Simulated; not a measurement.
# VBr2, revPBE: a self-consistent calculation at fixed positions

Program: an electronic-structure code (development build), plane waves with its own PAW datasets. The cell is a known structure type with other elements put in, at an estimated volume. It was generated, and needn't be a real material.

## Input

Lengths are in Å, energies in eV and positions fractional. Keys for the starting density, mixing and convergence are left out.

```yaml
crystal:
  lattice:
    - [1.901275, 3.293103, 0.0]
    - [-1.901275, 3.293103, 0.0]
    - [0.0, 0.0, 6.158017]
  atoms:
    - { symbol: V, position: [0.0, 0.0, 0.0] }
    - { symbol: Br, position: [0.3333, 0.3334, 0.25] }
    - { symbol: Br, position: [0.6667, 0.6666, 0.75] }
kpoints:
  mp_grid: { grid: [6, 6, 3], shift: [0.0, 0.0, 0.5] }
magnetization:
  spin_polarized: false
scf:
  occupations: { method: fermi_dirac }
  lower_state_search: "off"
hamiltonian:
  pseudopotentials: { kind: paw }
  xc: revpbe
basis:
  ecutwfc: 420
```

## Result

- Free energy: -8492.1677 eV per cell, -2830.7226 eV per atom (its zero depends on the PAW datasets)
- Energy extrapolated to zero smearing: -8492.0746 eV per cell
- Valence electrons: 27
- k-points at the start of the run: 34
- Spin: not polarised

Electrons near each atom are the smooth valence density's integral over a sphere (radii in Å: V 1.40, Br 1.40). The spheres may overlap, only waves up to 11 Å⁻¹ are summed, and the values aren't ionic charges.

| Atom | Electrons |
|---|---|
| V 1 | 11.80 |
| Br 2 | 6.11 |
| Br 3 | 6.11 |

Long-wave Fourier components of the smooth valence density, as its integral over the cell times exp(-iG·r), in electrons:

| h k l | d, Å | Re | Im |
|---|---|---|---|
| 0 0 1 | 6.158 | 11.4 | 0.00 |
| 0 1 0 | 3.293 | 5.52 | 0.00 |
| 1 1 0 | 3.293 | 5.52 | 0.00 |
| 1 0 0 | 3.293 | 5.52 | 0.00 |
| 0 0 2 | 3.079 | 2.48 | 0.00 |
| 0 1 1 | 2.904 | 3.49 | 0.00 |
| 0 1 -1 | 2.904 | 12.7 | 0.00 |
| 1 0 1 | 2.904 | 3.49 | 0.00 |
| 1 0 -1 | 2.904 | 12.7 | 0.00 |
| 1 1 1 | 2.904 | 12.7 | 0.00 |
| 1 1 -1 | 2.904 | 3.49 | 0.00 |
| 0 1 2 | 2.249 | 7.83 | 0.00 |
| 0 1 -2 | 2.249 | 7.83 | 0.00 |
| 1 0 2 | 2.249 | 7.82 | 0.00 |

This state isn't known to be the ground state.
